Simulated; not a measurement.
# Bi4Y4, a composed functional: a self-consistent calculation at fixed positions

Program: an electronic-structure code (development build), plane waves with its own PAW datasets. The cell is a known structure type with other elements put in, at an estimated volume. It was generated, and needn't be a real material.

## Input

Lengths are in Å, energies in eV and positions fractional. Keys for the starting density, mixing and convergence are left out.

```yaml
crystal:
  lattice:
    - [6.111109, 0.0, 0.0]
    - [0.0, 6.111109, 0.0]
    - [0.0, 0.0, 6.111109]
  atoms:
    - { symbol: Bi, position: [0.845, 0.845, 0.845] }
    - { symbol: Bi, position: [0.655, 0.155, 0.345] }
    - { symbol: Bi, position: [0.345, 0.655, 0.155] }
    - { symbol: Bi, position: [0.155, 0.345, 0.655] }
    - { symbol: "Y", position: [0.155, 0.155, 0.155] }
    - { symbol: "Y", position: [0.345, 0.845, 0.655] }
    - { symbol: "Y", position: [0.655, 0.345, 0.845] }
    - { symbol: "Y", position: [0.845, 0.655, 0.345] }
kpoints:
  mp_grid: { grid: [3, 3, 3], shift: [0.5, 0.5, 0.5] }
magnetization:
  spin_polarized: false
scf:
  occupations: { method: fermi_dirac, width: 0.1408 }
  lower_state_search: "off"
hamiltonian:
  pseudopotentials: { kind: paw }
  xc: { exchange: r2scan, correlation: pbesol }
basis:
  ecutwfc: 500
```

## Result

- Free energy: -65176.2948 eV per cell, -8147.0369 eV per atom (its zero depends on the PAW datasets)
- Energy extrapolated to zero smearing: -65176.1776 eV per cell
- Valence electrons: 104
- k-points at the start of the run: 4
- Spin: not polarised

Electrons near each atom are the smooth valence density's integral over a sphere (radii in Å: Bi 1.40, Y 1.40). The spheres may overlap, only waves up to 11 Å⁻¹ are summed, and the values aren't ionic charges.

| Atom | Electrons |
|---|---|
| Bi 1 | 13.05 |
| Bi 2 | 13.05 |
| Bi 3 | 13.05 |
| Bi 4 | 13.05 |
| Y 5 | 8.80 |
| Y 6 | 8.80 |
| Y 7 | 8.80 |
| Y 8 | 8.80 |

Long-wave Fourier components of the smooth valence density, as the integral over the cell of the density times exp(-iG·r), in electrons:

| h k l | d, Å | Re | Im |
|---|---|---|---|
| 0 1 1 | 4.321 | 0.00 | 6.66 |
| 0 1 -1 | 4.321 | 0.00 | 6.66 |
| 1 0 1 | 4.321 | 0.00 | 6.66 |
| 1 0 -1 | 4.321 | 0.00 | -6.66 |
| 1 1 0 | 4.321 | 0.00 | 6.66 |
| 1 -1 0 | 4.321 | 0.00 | 6.66 |
| 1 1 1 | 3.528 | 10.9 | -7.22 |
| 1 1 -1 | 3.528 | 10.9 | 7.22 |
| 1 -1 1 | 3.528 | 10.9 | 7.22 |
| 1 -1 -1 | 3.528 | 10.9 | -7.22 |
| 0 0 2 | 3.056 | -19.8 | 0.00 |
| 0 2 0 | 3.056 | -19.8 | 0.00 |
| 2 0 0 | 3.056 | -19.8 | 0.00 |
| 0 1 2 | 2.733 | 0.00 | 5.09 |

This state isn't known to be the ground state.
